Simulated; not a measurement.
# Gd2N2, PBE +U: a self-consistent calculation at fixed positions

Program: an electronic-structure code (development build), plane waves with its own PAW datasets. The cell is a known structure type with other elements put in, at an estimated volume. It was generated, and needn't be a real material.

## Input

Lengths are in Å, energies in eV and positions fractional. Keys for the starting density, mixing and convergence are left out.

```yaml
crystal:
  lattice:
    - [2.47713067, 2.47713067, 0.0]
    - [-2.47713067, 2.47713067, 0.0]
    - [0.0, 0.0, 4.95426134]
  atoms:
    - { symbol: Gd, position: [0.0, 0.0, 0.0], spin: 7.0 }
    - { symbol: Gd, position: [0.5, 0.5, 0.5], spin: 7.0 }
    - { symbol: "N", position: [0.0, 0.0, 0.5] }
    - { symbol: "N", position: [0.5, 0.5, 0.0] }
kpoints:
  mp_grid: { grid: [5, 5, 4], shift: [0.5, 0.5, 0.5] }
magnetization:
  spin_polarized: true
scf:
  occupations: { method: fermi_dirac }
hamiltonian:
  pseudopotentials: { kind: paw }
  xc: pbe
  hubbard:
    projectors: all-electron-ortho-atomic
    sites: [{ species: Gd, l: f, u_eff: 7.1 }]
basis:
  ecutwfc: 420
```

## Result

- Free energy: -19438.1475 eV per cell, -4859.5369 eV per atom (its zero depends on the PAW datasets)
- Energy extrapolated to zero smearing: -19438.1463 eV per cell
- Valence electrons: 46
- k-points at the start of the run: 12
- Spin: collinear
- Total spin moment of the cell: about 14.0 μB

Electrons near each atom are the smooth valence density's integral over a sphere (radii in Å: Gd 1.40, N 1.02). The spheres may overlap, only waves up to 11 Å⁻¹ are summed, and the values aren't ionic charges. The spin moments are the program's own, from other spheres that don't overlap.

| Atom | Electrons | Spin moment, μB |
|---|---|---|
| Gd 1 | 15.85 | 6.93 |
| Gd 2 | 15.85 | 6.93 |
| N 3 | 4.82 | -0.15 |
| N 4 | 4.82 | -0.15 |

Long-wave Fourier components of the smooth valence density, as its integral over the cell times exp(-iG·r), in electrons:

| h k l | d, Å | Re | Im |
|---|---|---|---|
| 0 1 1 | 2.860 | 13.3 | 0.00 |
| 0 1 -1 | 2.860 | 13.3 | 0.00 |
| 1 0 1 | 2.860 | 13.3 | 0.00 |
| 1 0 -1 | 2.860 | 13.3 | 0.00 |
| 0 0 2 | 2.477 | 23.1 | 0.00 |
| 1 1 0 | 2.477 | 23.1 | 0.00 |
| 1 -1 0 | 2.477 | 23.1 | 0.00 |
| 0 2 0 | 1.752 | 13.3 | 0.00 |
| 1 1 2 | 1.752 | 13.2 | 0.00 |
| 1 1 -2 | 1.752 | 13.2 | 0.00 |
| 1 -1 2 | 1.752 | 13.2 | 0.00 |
| 1 -1 -2 | 1.752 | 13.2 | 0.00 |
| 2 0 0 | 1.752 | 13.3 | 0.00 |
| 1 2 1 | 1.494 | 5.19 | 0.00 |

This state isn't known to be the ground state.
